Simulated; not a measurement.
# C2O7Cu2, PBE +U: a self-consistent calculation at fixed positions

Program: an electronic-structure code (development build), plane waves with its own PAW datasets. The cell is a slab in vacuum. It was generated, and needn't be a real material.

## Input

Lengths are in Å, energies in eV and positions fractional. Keys for the starting density, mixing and convergence are left out.

```yaml
crystal:
  lattice:
    - [5.815211, 0.0, 0.0]
    - [-1.929985, 6.057641, 0.0]
    - [0.0, 0.0, 19.0011605]
  atoms:
    - { symbol: C, position: [0.212491, 0.113631, 0.46358608] }
    - { symbol: C, position: [0.140447, 0.658069, 0.48790997] }
    - { symbol: O, position: [0.170826, 0.916583, 0.4720696] }
    - { symbol: O, position: [0.618549, 0.746492, 0.54204799] }
    - { symbol: O, position: [0.872482, 0.514522, 0.47918875] }
    - { symbol: O, position: [0.140382, 0.635844, 0.5526589] }
    - { symbol: O, position: [0.422762, 0.229967, 0.48639433] }
    - { symbol: O, position: [0.040108, 0.162953, 0.51495066] }
    - { symbol: O, position: [0.256851, 0.592585, 0.4473411] }
    - { symbol: Cu, position: [0.587852, 0.600994, 0.46679767] }
    - { symbol: Cu, position: [0.679171, 0.137307, 0.49319009] }
  symmetry: { detect: false, time_reversal: true }
kpoints:
  mp_grid: { grid: [3, 3, 1], shift: [0.0, 0.0, 0.0] }
magnetization:
  spin_polarized: true
scf:
  occupations: { method: fermi_dirac }
  lower_state_search: "off"
hamiltonian:
  pseudopotentials: { kind: paw }
  xc: pbe
  hubbard:
    projectors: all-electron-ortho-atomic
    sites: [{ species: Cu, l: d, u_eff: 5.72 }]
efield:
  axis: 3
  dipole_correction: true
  amplitude: -0.053
basis:
  ecutwfc: 420
```

## Result

- Free energy: -17704.5872 eV per cell, -1609.5079 eV per atom (its zero depends on the PAW datasets)
- Energy extrapolated to zero smearing: -17704.5255 eV per cell
- Valence electrons: 88
- k-points at the start of the run: 5
- Spin: collinear
- Total spin moment of the cell: about 4.0 μB

Electrons near each atom are the smooth valence density's integral over a sphere (radii in Å: C 1.06, O 0.95, Cu 1.40). The spheres may overlap, only waves up to 11 Å⁻¹ are summed, and the values aren't ionic charges. The spin moments are the program's own, from other spheres that don't overlap.

| Atom | Electrons | Spin moment, μB |
|---|---|---|
| C 1 | 5.61 | -0.01 |
| C 2 | 6.09 | -0.01 |
| O 3 | 6.07 | 0.05 |
| O 4 | 5.40 | 0.98 |
| O 5 | 5.58 | 0.48 |
| O 6 | 5.85 | 0.29 |
| O 7 | 5.97 | 0.05 |
| O 8 | 5.55 | 0.32 |
| O 9 | 6.12 | 0.08 |
| Cu 10 | 19.41 | 0.54 |
| Cu 11 | 18.64 | 0.31 |

Long-wave Fourier components of the smooth valence density, as its integral over the cell times exp(-iG·r), in electrons:

| h k l | d, Å | Re | Im |
|---|---|---|---|
| 0 0 1 | 19.001 | -85.6 | -5.96 |
| 0 0 2 | 9.501 | 78.7 | 11.5 |
| 0 0 3 | 6.334 | -68.4 | -16.2 |
| 0 1 0 | 6.058 | -7.73 | 3.58 |
| 0 1 1 | 5.771 | 7.00 | -0.36 |
| 0 1 -1 | 5.771 | 7.02 | -5.16 |
| 1 0 0 | 5.541 | -13.1 | 8.18 |
| 1 0 1 | 5.319 | 12.7 | -5.41 |
| 1 0 -1 | 5.319 | 13.0 | -11.7 |
| 0 1 2 | 5.108 | -5.04 | -4.15 |
| 0 1 -2 | 5.108 | -4.90 | 5.02 |
| 1 -1 0 | 4.895 | -2.28 | 1.65 |
| 1 0 2 | 4.786 | -12.1 | 3.54 |
| 1 0 -2 | 4.786 | -12.4 | 15.5 |

This state isn't known to be the ground state.
